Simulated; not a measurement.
# TiSb2O6, r2SCAN +U: a self-consistent calculation at fixed positions

Program: an electronic-structure code (development build), plane waves with its own PAW datasets. The cell is a known structure type with other elements put in, at an estimated volume. It was generated, and needn't be a real material.

## Input

Lengths are in Å, energies in eV and positions fractional. Keys for the starting density, mixing and convergence are left out.

```yaml
crystal:
  lattice:
    - [5.18209519, 0.0, 0.0]
    - [-2.59104264, 4.48782286, 0.0]
    - [0.0, 0.0, 4.64091233]
  atoms:
    - { symbol: Ti, position: [0.0, 0.0, 0.0] }
    - { symbol: Sb, position: [0.33333, 0.66667, 0.5] }
    - { symbol: Sb, position: [0.66667, 0.33333, 0.5] }
    - { symbol: O, position: [0.3565, 0.0, 0.2677] }
    - { symbol: O, position: [0.0, 0.3565, 0.2677] }
    - { symbol: O, position: [0.6435, 0.6435, 0.2677] }
    - { symbol: O, position: [0.0, 0.6435, 0.7323] }
    - { symbol: O, position: [0.6435, 0.0, 0.7323] }
    - { symbol: O, position: [0.3565, 0.3565, 0.7323] }
kpoints:
  mp_grid: { grid: [4, 4, 4], shift: [0.0, 0.0, 0.5] }
magnetization:
  spin_polarized: false
scf:
  occupations: { method: fermi_dirac, width: 0.0207 }
  lower_state_search: "off"
hamiltonian:
  pseudopotentials: { kind: paw }
  xc: r2scan
  hubbard:
    projectors: all-electron-ortho-atomic
    sites: [{ species: Ti, l: d, u_eff: 2.78 }]
basis:
  ecutwfc: 500
```

## Result

- Free energy: -18911.1918 eV per cell, -2101.2435 eV per atom (its zero depends on the PAW datasets)
- Energy extrapolated to zero smearing: -18911.1852 eV per cell
- Valence electrons: 78
- k-points at the start of the run: 10
- Spin: not polarised

Electrons near each atom are the smooth valence density's integral over a sphere (radii in Å: Ti 1.40, Sb 1.40, O 0.95). The spheres may overlap, only waves up to 11 Å⁻¹ are summed, and the values aren't ionic charges.

| Atom | Electrons |
|---|---|
| Ti 1 | 10.62 |
| Sb 2 | 13.99 |
| Sb 3 | 13.99 |
| O 4 | 5.82 |
| O 5 | 5.82 |
| O 6 | 5.82 |
| O 7 | 5.82 |
| O 8 | 5.82 |
| O 9 | 5.82 |

Eigenvalues of the Hubbard occupation matrices (for one spin):

- Ti 1 3d: 0.05 0.13 0.13 0.41 0.41

Long-wave Fourier components of the smooth valence density, as its integral over the cell times exp(-iG·r), in electrons:

| h k l | d, Å | Re | Im |
|---|---|---|---|
| 0 0 1 | 4.641 | -17.0 | 0.00 |
| 0 1 0 | 4.488 | -4.64 | 0.00 |
| 1 0 0 | 4.488 | -4.64 | 0.00 |
| 1 -1 0 | 4.488 | -4.64 | 0.00 |
| 0 1 1 | 3.226 | 17.0 | 0.00 |
| 0 1 -1 | 3.226 | 17.0 | 0.00 |
| 1 0 1 | 3.226 | 17.0 | 0.00 |
| 1 0 -1 | 3.226 | 17.0 | 0.00 |
| 1 -1 1 | 3.226 | 17.0 | 0.00 |
| 1 -1 -1 | 3.226 | 17.0 | 0.00 |
| 1 -2 0 | 2.591 | 9.81 | 0.00 |
| 1 1 0 | 2.591 | 9.81 | 0.00 |
| 2 -1 0 | 2.591 | 9.81 | 0.00 |
| 0 0 2 | 2.321 | -1.32 | 0.00 |

A later search on this cell and these settings reached a state 56 meV per atom lower, so the state above isn't the ground state.
